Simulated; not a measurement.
# RuO3La, r2SCAN: a self-consistent calculation at fixed positions

Program: an electronic-structure code (development build), plane waves with its own PAW datasets. The cell is a known structure type with other elements put in, at an estimated volume. It was generated, and needn't be a real material.

## Input

Lengths are in Å, energies in eV and positions fractional. Keys for the starting density, mixing and convergence are left out.

```yaml
crystal:
  lattice:
    - [3.91307506, 0.0, 0.0]
    - [0.0, 3.91307506, 0.0]
    - [0.0, 0.0, 3.91307506]
  atoms:
    - { symbol: Ru, position: [0.5, 0.5, 0.5] }
    - { symbol: O, position: [0.5, 0.5, 0.0] }
    - { symbol: O, position: [0.0, 0.5, 0.5] }
    - { symbol: O, position: [0.5, 0.0, 0.5] }
    - { symbol: La, position: [0.0, 0.0, 0.0] }
kpoints:
  mp_grid: { grid: [5, 5, 5], shift: [0.5, 0.5, 0.5] }
magnetization:
  spin_polarized: false
scf:
  occupations: { method: gaussian, width: 0.0134 }
  lower_state_search: "off"
hamiltonian:
  pseudopotentials: { kind: paw }
  xc: r2scan
basis:
  ecutwfc: 500
```

## Result

- Free energy: -13864.4174 eV per cell, -2772.8835 eV per atom (its zero depends on the PAW datasets)
- Energy extrapolated to zero smearing: -13864.4167 eV per cell
- Valence electrons: 45
- k-points at the start of the run: 10
- Spin: not polarised

Electrons near each atom are the smooth valence density's integral over a sphere (radii in Å: Ru 1.40, O 0.95, La 1.40). The spheres may overlap, only waves up to 11 Å⁻¹ are summed, and the values aren't ionic charges.

| Atom | Electrons |
|---|---|
| Ru 1 | 16.15 |
| O 2 | 5.81 |
| O 3 | 5.81 |
| O 4 | 5.81 |
| La 5 | 8.08 |

Long-wave Fourier components of the smooth valence density, as the integral over the cell of the density times exp(-iG·r), in electrons:

| h k l | d, Å | Re | Im |
|---|---|---|---|
| 0 0 1 | 3.913 | -11.0 | 0.00 |
| 0 1 0 | 3.913 | -11.0 | 0.00 |
| 1 0 0 | 3.913 | -11.0 | 0.00 |
| 0 1 1 | 2.767 | 8.02 | 0.00 |
| 0 1 -1 | 2.767 | 8.02 | 0.00 |
| 1 0 1 | 2.767 | 8.02 | 0.00 |
| 1 0 -1 | 2.767 | 8.02 | 0.00 |
| 1 1 0 | 2.767 | 8.02 | 0.00 |
| 1 -1 0 | 2.767 | 8.02 | 0.00 |
| 1 1 1 | 2.259 | 5.78 | 0.00 |
| 1 1 -1 | 2.259 | 5.78 | 0.00 |
| 1 -1 1 | 2.259 | 5.78 | 0.00 |
| 1 -1 -1 | 2.259 | 5.78 | 0.00 |
| 0 0 2 | 1.956 | 15.6 | 0.00 |

This state isn't known to be the ground state.
